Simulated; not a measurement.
# Ca2Br2O6, Hartree-Fock: a self-consistent calculation at fixed positions

Program: an electronic-structure code (development build), plane waves with its own PAW datasets. The cell is a known structure type with other elements put in, then strained and with its atoms displaced. It was generated, and needn't be a real material.

## Input

Lengths are in Å, energies in eV and positions fractional. Keys for the starting density, mixing and convergence are left out.

```yaml
crystal:
  lattice:
    - [5.673037, 0.09939, 0.102567]
    - [-2.750444, 4.90634, -0.20234]
    - [-2.69093, 1.403522, 6.166304]
  atoms:
    - { symbol: Ca, position: [0.993891, 0.989479, 0.996289] }
    - { symbol: Ca, position: [0.500212, 0.499373, 0.499557] }
    - { symbol: Br, position: [0.240143, 0.734786, 0.739842] }
    - { symbol: Br, position: [0.740106, 0.242158, 0.250216] }
    - { symbol: O, position: [0.500739, 0.746762, 0.752589] }
    - { symbol: O, position: [0.249833, 0.001733, 0.745782] }
    - { symbol: O, position: [0.992675, 0.485671, 0.756441] }
    - { symbol: O, position: [0.485232, 0.252158, 0.251742] }
    - { symbol: O, position: [0.745359, 0.985913, 0.247786] }
    - { symbol: O, position: [0.011804, 0.507109, 0.253324] }
kpoints:
  mp_grid: { grid: [2, 2, 2], shift: [0, 0, 0] }
magnetization:
  spin_polarized: false
scf:
  occupations: { method: fermi_dirac, width: 0.025 }
hamiltonian:
  pseudopotentials: { kind: paw }
  xc: hf
basis:
  ecutwfc: 420
```

## Result

The hybrid ran on the mesh above. Its free energy and density were then corrected to a 4×4×3 mesh, by adding the change that a PBE run showed between the two meshes.

- Free energy: -12416.8820 eV per cell, -1241.6882 eV per atom (its zero depends on the PAW datasets)
- Valence electrons: 70
- k-points at the start of the run: 8
- Spin: not polarised

Electrons near each atom are the smooth valence density's integral over a sphere (radii in Å: Ca 1.40, Br 1.40, O 0.95). The spheres may overlap, only waves up to 11 Å⁻¹ are summed, and the values aren't ionic charges.

| Atom | Electrons |
|---|---|
| Ca 1 | 8.13 |
| Ca 2 | 8.13 |
| Br 3 | 11.33 |
| Br 4 | 10.94 |
| O 5 | 6.21 |
| O 6 | 6.08 |
| O 7 | 6.14 |
| O 8 | 6.16 |
| O 9 | 6.18 |
| O 10 | 6.04 |

Long-wave Fourier components of the smooth valence density, as its integral over the cell times exp(-iG·r), in electrons:

| h k l | d, Å | Re | Im |
|---|---|---|---|
| 0 0 1 | 6.256 | -0.41 | -0.52 |
| 0 1 0 | 4.859 | -0.35 | 0.20 |
| 1 0 0 | 4.831 | -0.04 | 0.05 |
| 1 -1 -1 | 4.618 | 0.53 | 0.31 |
| 1 -1 0 | 4.419 | -4.20 | 0.08 |
| 1 0 -1 | 4.407 | -3.96 | 0.15 |
| 0 1 1 | 4.266 | -3.92 | -0.16 |
| 0 1 -1 | 3.517 | 27.2 | 0.28 |
| 1 0 1 | 3.424 | 26.7 | 1.60 |
| 1 -1 -2 | 3.267 | 25.8 | -1.01 |
| 0 0 2 | 3.128 | -21.1 | 0.23 |
| 1 -1 1 | 3.062 | 0.19 | -0.45 |
| 1 0 -2 | 2.998 | 0.83 | 0.40 |
| 0 1 2 | 2.903 | 0.76 | -0.58 |

This state isn't known to be the ground state.
